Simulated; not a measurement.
# TbO4BrBi2, PBE +U: a self-consistent calculation at fixed positions

Program: an electronic-structure code (development build), plane waves with its own PAW datasets. The cell is strained, with displaced atoms. It was generated, and needn't be a real material.

## Input

Lengths are in Å, energies in eV and positions fractional. Keys for the starting density, mixing and convergence are left out.

```yaml
crystal:
  lattice:
    - [3.911081, -6.3e-05, 0.047076]
    - [-6.3e-05, 3.997345, -0.015029]
    - [0.111101, -0.035469, 9.446614]
  atoms:
    - { symbol: Tb, position: [0.985094, 0.996183, 0.986041] }
    - { symbol: O, position: [0.520798, 0.982667, 0.858499] }
    - { symbol: O, position: [0.971728, 0.501014, 0.828513] }
    - { symbol: O, position: [0.474817, 0.959281, 0.143986] }
    - { symbol: O, position: [0.976594, 0.495433, 0.141637] }
    - { symbol: Br, position: [0.011205, 0.052662, 0.504567] }
    - { symbol: Bi, position: [0.46489, 0.491407, 0.735502] }
    - { symbol: Bi, position: [0.435331, 0.520416, 0.262935] }
kpoints:
  mp_grid: { grid: [5, 5, 2], shift: [0.0, 0.0, 0.5] }
magnetization:
  spin_polarized: true
scf:
  occupations: { method: fermi_dirac }
hamiltonian:
  pseudopotentials: { kind: paw }
  xc: pbe
  hubbard:
    projectors: all-electron-ortho-atomic
    sites: [{ species: Tb, l: f, u_eff: 5.16 }]
basis:
  ecutwfc: 420
```

## Result

- Free energy: -39794.3898 eV per cell, -4974.2987 eV per atom (its zero depends on the PAW datasets)
- Energy extrapolated to zero smearing: -39794.3898 eV per cell
- Valence electrons: 80
- k-points at the start of the run: 25
- Spin: collinear
- Total spin moment of the cell: about 6.0 μB

Electrons near each atom are the smooth valence density's integral over a sphere (radii in Å: Tb 1.40, O 0.95, Br 1.40, Bi 1.40). The spheres may overlap, only waves up to 11 Å⁻¹ are summed, and the values aren't ionic charges. The spin moments are the program's own, from other spheres that don't overlap.

| Atom | Electrons | Spin moment, μB |
|---|---|---|
| Tb 1 | 16.71 | 5.86 |
| O 2 | 5.70 | -0.01 |
| O 3 | 5.73 | -0.01 |
| O 4 | 5.68 | 0.00 |
| O 5 | 5.66 | -0.01 |
| Br 6 | 6.05 | 0.00 |
| Bi 7 | 12.76 | 0.00 |
| Bi 8 | 12.74 | 0.00 |

Eigenvalues of the Hubbard occupation matrices (spin up; spin down):

- Tb 1 4f: 1.00 1.00 1.00 1.00 1.00 1.00 1.00; 0.00 0.01 0.01 0.01 0.01 0.03 1.00

Long-wave Fourier components of the smooth valence density, as its integral over the cell times exp(-iG·r), in electrons:

| h k l | d, Å | Re | Im |
|---|---|---|---|
| 0 0 1 | 9.444 | 22.6 | 2.24 |
| 0 0 2 | 4.722 | -8.62 | 1.29 |
| 0 1 0 | 3.997 | -2.06 | 1.40 |
| 1 0 0 | 3.910 | -0.79 | -3.49 |
| 0 1 -1 | 3.691 | 9.66 | 1.92 |
| 0 1 1 | 3.671 | 13.9 | 3.37 |
| 1 0 1 | 3.644 | 6.94 | 4.09 |
| 1 0 -1 | 3.583 | 13.0 | 1.49 |
| 0 0 3 | 3.148 | -4.57 | 1.08 |
| 0 1 -2 | 3.062 | 31.4 | -4.44 |
| 1 0 2 | 3.048 | 26.5 | 6.43 |
| 0 1 2 | 3.040 | 31.5 | 1.25 |
| 1 0 -2 | 2.977 | 28.4 | 3.65 |
| 1 1 0 | 2.795 | 10.2 | 1.13 |

This state isn't known to be the ground state. An open f shell has many self-consistent states, and a run often ends in a higher one.
